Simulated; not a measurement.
# Sc2B2O7, a composed functional: a self-consistent calculation at fixed positions

Program: an electronic-structure code (development build), plane waves with its own PAW datasets. The cell is a known structure type with other elements put in, at an estimated volume, with no exact symmetry. It was generated, and needn't be a real material.

## Input

Lengths are in Å, energies in eV and positions fractional. Keys for the starting density, mixing and convergence are left out.

```yaml
crystal:
  lattice:
    - [3.12553706, 4.03135656, 0.17351299]
    - [3.13213055, -4.03639666, -0.11904994]
    - [0.9887922, -0.15822703, -4.33079965]
  atoms:
    - { symbol: Sc, position: [0.313693, 0.707676, 0.459642] }
    - { symbol: Sc, position: [0.690249, 0.300324, 0.511535] }
    - { symbol: B, position: [0.208391, 0.216307, 0.092223] }
    - { symbol: B, position: [0.789166, 0.777316, 0.933094] }
    - { symbol: O, position: [0.982681, 0.042024, 0.944122] }
    - { symbol: O, position: [0.413146, 0.407505, 0.757788] }
    - { symbol: O, position: [0.607124, 0.586938, 0.200548] }
    - { symbol: O, position: [0.387019, 0.118413, 0.277836] }
    - { symbol: O, position: [0.900144, 0.617238, 0.719897] }
    - { symbol: O, position: [0.595661, 0.890824, 0.727302] }
    - { symbol: O, position: [0.088661, 0.372795, 0.277916] }
kpoints:
  mp_grid: { grid: [4, 4, 4], shift: [0.0, 0.0, 0.0] }
magnetization:
  spin_polarized: false
scf:
  occupations: { method: gaussian, width: 0.0298 }
  lower_state_search: "off"
hamiltonian:
  pseudopotentials: { kind: paw }
  xc: { exchange: slater, correlation: lda }
basis:
  ecutwfc: 420
```

## Result

- Free energy: -8373.3644 eV per cell, -761.2149 eV per atom (its zero depends on the PAW datasets)
- Energy extrapolated to zero smearing: -8373.3613 eV per cell
- Valence electrons: 70
- k-points at the start of the run: 36
- Spin: not polarised

Electrons near each atom are the smooth valence density's integral over a sphere (radii in Å: Sc 1.40, B 1.15, O 0.95). The spheres may overlap, only waves up to 11 Å⁻¹ are summed, and the values aren't ionic charges.

| Atom | Electrons |
|---|---|
| Sc 1 | 10.12 |
| Sc 2 | 10.41 |
| B 3 | 4.59 |
| B 4 | 4.63 |
| O 5 | 5.78 |
| O 6 | 5.64 |
| O 7 | 5.81 |
| O 8 | 5.87 |
| O 9 | 5.68 |
| O 10 | 5.73 |
| O 11 | 5.77 |

Long-wave Fourier components of the smooth valence density, as its integral over the cell times exp(-iG·r), in electrons:

| h k l | d, Å | Re | Im |
|---|---|---|---|
| 1 0 0 | 4.902 | -8.52 | 1.13 |
| 0 1 0 | 4.835 | -7.64 | -1.97 |
| 0 0 1 | 4.331 | -9.44 | 0.37 |
| 1 -1 0 | 4.026 | 2.16 | 0.67 |
| 0 1 1 | 3.634 | 0.93 | 1.65 |
| 1 0 1 | 3.474 | -0.56 | 2.31 |
| 1 -1 -1 | 3.061 | 17.6 | 0.15 |
| 1 0 -1 | 3.057 | 16.5 | 0.15 |
| 1 1 0 | 3.056 | 0.57 | -2.29 |
| 0 1 -1 | 2.930 | 12.5 | -1.82 |
| 1 -1 1 | 2.848 | 17.2 | 3.30 |
| 1 1 1 | 2.795 | -14.9 | -0.21 |
| 2 -1 0 | 2.470 | 6.67 | 2.41 |
| 2 0 0 | 2.451 | 2.38 | 1.06 |

This state isn't known to be the ground state.
